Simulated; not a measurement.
# DyAg2In, a composed functional: a self-consistent calculation at fixed positions

Program: an electronic-structure code (development build), plane waves with its own PAW datasets. The cell is disordered. It was generated, and needn't be a real material.

## Input

Lengths are in Å, energies in eV and positions fractional. Keys for the starting density, mixing and convergence are left out.

```yaml
crystal:
  lattice:
    - [4.149984, -0.080811, -0.318431]
    - [0.362608, 4.505665, 0.240378]
    - [2.300288, 0.183324, 4.886686]
  atoms:
    - { symbol: Dy, position: [0.704396, 0.11183, 0.966644] }
    - { symbol: Ag, position: [0.142335, 0.343522, 0.419168] }
    - { symbol: Ag, position: [0.716213, 0.827929, 0.489704] }
    - { symbol: In, position: [0.196265, 0.595327, 0.923139] }
kpoints:
  mp_grid: { grid: [5, 4, 4], shift: [0.5, 0.5, 0.0] }
magnetization:
  spin_polarized: false
scf:
  occupations: { method: fermi_dirac }
  lower_state_search: "off"
hamiltonian:
  pseudopotentials: { kind: paw }
  xc:
    exchange: { pbe: { weight: 1.0, kappa: 1.123, mu: 0.1073 } }
    correlation: lda
basis:
  ecutwfc: 420
```

## Result

- Free energy: -31203.7336 eV per cell, -7800.9334 eV per atom (its zero depends on the PAW datasets)
- Energy extrapolated to zero smearing: -31203.3248 eV per cell
- Valence electrons: 71
- k-points at the start of the run: 40
- Spin: not polarised

Electrons near each atom are the smooth valence density's integral over a sphere (radii in Å: Dy 1.40, Ag 1.40, In 1.40). The spheres may overlap, only waves up to 11 Å⁻¹ are summed, and the values aren't ionic charges.

| Atom | Electrons |
|---|---|
| Dy 1 | 17.97 |
| Ag 2 | 18.09 |
| Ag 3 | 18.08 |
| In 4 | 11.63 |

Long-wave Fourier components of the smooth valence density, as its integral over the cell times exp(-iG·r), in electrons:

| h k l | d, Å | Re | Im |
|---|---|---|---|
| 0 0 1 | 5.027 | -5.06 | -0.65 |
| 0 1 0 | 4.495 | 2.54 | -3.84 |
| 1 0 0 | 3.892 | 5.02 | 8.44 |
| 1 0 1 | 3.787 | -9.83 | -1.85 |
| 0 1 1 | 3.536 | -0.91 | -4.46 |
| 0 1 -1 | 3.192 | 9.12 | -8.60 |
| 1 1 1 | 3.040 | 23.9 | 24.4 |
| 1 1 0 | 2.967 | -17.5 | 21.0 |
| 1 -1 0 | 2.919 | -3.11 | 30.9 |
| 1 -1 1 | 2.772 | -24.2 | -14.5 |
| 1 0 -1 | 2.659 | -2.03 | 4.95 |
| 1 0 2 | 2.560 | 6.15 | 18.6 |
| 0 0 2 | 2.513 | 30.2 | 20.4 |
| 1 1 2 | 2.344 | -18.3 | 7.34 |

This state isn't known to be the ground state.
